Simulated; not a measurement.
# Ga3Ni5, r2SCAN with spin-orbit coupling: a self-consistent calculation at fixed positions

Program: an electronic-structure code (development build), plane waves with its own PAW datasets. The cell is a crystal's, with a point defect. It was generated, and needn't be a real material.

## Input

Lengths are in Å, energies in eV and positions fractional. Keys for the starting density, mixing and convergence are left out.

```yaml
crystal:
  lattice:
    - [3.863148, 3.493646, -0.049119]
    - [3.746419, -3.362847, -0.086693]
    - [0.067996, -0.02108, -3.674422]
  atoms:
    - { symbol: Ga, position: [0.240283, 0.283336, 0.498153] }
    - { symbol: Ni, position: [0.742943, 0.773293, 0.525453] }
    - { symbol: Ga, position: [0.981945, 0.990818, 0.004323] }
    - { symbol: Ni, position: [0.16663, 0.750412, 0.512519] }
    - { symbol: Ni, position: [0.75557, 0.213335, 0.515441] }
    - { symbol: Ga, position: [0.52469, 0.510708, 0.981739] }
    - { symbol: Ni, position: [0.504136, 0.955784, 0.986247] }
    - { symbol: Ni, position: [0.015469, 0.51887, 0.981814] }
kpoints:
  mp_grid: { grid: [4, 4, 5], shift: [0.5, 0.0, 0.5] }
magnetization:
  noncollinear: true
  spin_orbit: true
scf:
  occupations: { method: fermi_dirac, width: 0.016 }
hamiltonian:
  pseudopotentials: { kind: paw_fr }
  xc: r2scan
basis:
  ecutwfc: 500
```

## Result

- Free energy: -40583.0445 eV per cell, -5072.8806 eV per atom (its zero depends on the PAW datasets)
- Energy extrapolated to zero smearing: -40583.0423 eV per cell
- Valence electrons: 129
- k-points at the start of the run: 40
- Spin: spinor wavefunctions, with every site's spin moment under 0.01 μB

Electrons near each atom are the smooth valence density's integral over a sphere (radii in Å: Ga 1.40, Ni 1.38). The spheres may overlap, only waves up to 11 Å⁻¹ are summed, and the values aren't ionic charges.

| Atom | Electrons |
|---|---|
| Ga 1 | 12.32 |
| Ni 2 | 18.20 |
| Ga 3 | 12.58 |
| Ni 4 | 18.13 |
| Ni 5 | 17.94 |
| Ga 6 | 12.37 |
| Ni 7 | 17.88 |
| Ni 8 | 18.05 |

Long-wave Fourier components of the smooth valence density, as its integral over the cell times exp(-iG·r), in electrons:

| h k l | d, Å | Re | Im |
|---|---|---|---|
| 1 0 0 | 5.180 | 8.67 | 9.05 |
| 0 1 0 | 5.005 | 3.27 | 13.3 |
| 1 1 0 | 3.801 | -6.54 | 12.4 |
| 0 0 1 | 3.672 | -4.75 | 8.74 |
| 1 -1 0 | 3.426 | -11.8 | 5.62 |
| 1 0 1 | 3.018 | -9.98 | -5.16 |
| 0 1 1 | 3.009 | -6.17 | 0.62 |
| 1 0 -1 | 2.974 | -4.53 | -4.30 |
| 0 1 -1 | 2.915 | -0.93 | 2.67 |
| 1 1 1 | 2.691 | -11.6 | -14.0 |
| 1 1 -1 | 2.594 | -9.99 | -10.5 |
| 2 0 0 | 2.590 | 1.35 | -16.0 |
| 1 -1 -1 | 2.521 | -4.77 | 3.56 |
| 0 2 0 | 2.502 | -4.00 | 4.93 |

This state isn't known to be the ground state.
